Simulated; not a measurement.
# Tl2K2Rh2, LDA with spin-orbit coupling: a self-consistent calculation at fixed positions

Program: an electronic-structure code (development build), plane waves with its own PAW datasets. The cell is a known structure type with other elements put in, then strained and with its atoms displaced. It was generated, and needn't be a real material.

## Input

Lengths are in Å, energies in eV and positions fractional. Keys for the starting density, mixing and convergence are left out.

```yaml
crystal:
  lattice:
    - [0.055586, 3.647441, 0.024156]
    - [6.82275, -1.724937, -0.068419]
    - [1.953378, -0.0128, -6.24531]
  atoms:
    - { symbol: Tl, position: [0.371778, 0.728363, 0.850473] }
    - { symbol: Tl, position: [0.617341, 0.265265, 0.144876] }
    - { symbol: K, position: [0.141549, 0.264239, 0.658646] }
    - { symbol: K, position: [0.872668, 0.742394, 0.336842] }
    - { symbol: Rh, position: [0.722984, 0.503499, 0.757975] }
    - { symbol: Rh, position: [0.250052, 0.50873, 0.234995] }
kpoints:
  mp_grid: { grid: [5, 3, 3], shift: [0.5, 0.0, 0.5] }
magnetization:
  noncollinear: true
  spin_orbit: true
scf:
  occupations: { method: fermi_dirac }
hamiltonian:
  pseudopotentials: { kind: paw_fr }
  xc: lda
basis:
  ecutwfc: 420
```

## Result

- Free energy: -37911.0784 eV per cell, -6318.5131 eV per atom (its zero depends on the PAW datasets)
- Energy extrapolated to zero smearing: -37911.0175 eV per cell
- Valence electrons: 78
- k-points at the start of the run: 23
- Spin: spinor wavefunctions, with every site's spin moment under 0.01 μB

Electrons near each atom are the smooth valence density's integral over a sphere (radii in Å: Tl 1.40, K 1.40, Rh 1.40). The spheres may overlap, only waves up to 11 Å⁻¹ are summed, and the values aren't ionic charges.

| Atom | Electrons |
|---|---|
| Tl 1 | 11.56 |
| Tl 2 | 11.47 |
| K 3 | 8.06 |
| K 4 | 8.07 |
| Rh 5 | 16.42 |
| Rh 6 | 16.37 |

Long-wave Fourier components of the smooth valence density, as its integral over the cell times exp(-iG·r), in electrons:

| h k l | d, Å | Re | Im |
|---|---|---|---|
| 0 1 0 | 6.519 | -34.4 | 1.16 |
| 0 0 1 | 6.229 | 7.42 | 0.12 |
| 0 1 1 | 5.407 | -6.97 | -0.69 |
| 0 1 -1 | 3.940 | 0.55 | 0.56 |
| 1 0 0 | 3.541 | -6.10 | -0.91 |
| 1 -1 0 | 3.482 | -0.17 | -0.13 |
| 0 2 1 | 3.339 | -0.82 | -0.52 |
| 0 2 0 | 3.259 | -2.37 | -1.91 |
| 0 1 2 | 3.220 | -0.33 | -0.61 |
| 1 0 1 | 3.176 | -17.6 | -2.41 |
| 1 -1 -1 | 3.170 | -15.9 | -2.37 |
| 0 0 2 | 3.114 | -30.4 | -1.22 |
| 1 0 -1 | 2.990 | -2.25 | 1.64 |
| 1 -1 1 | 2.924 | -2.10 | 2.77 |

This state isn't known to be the ground state.
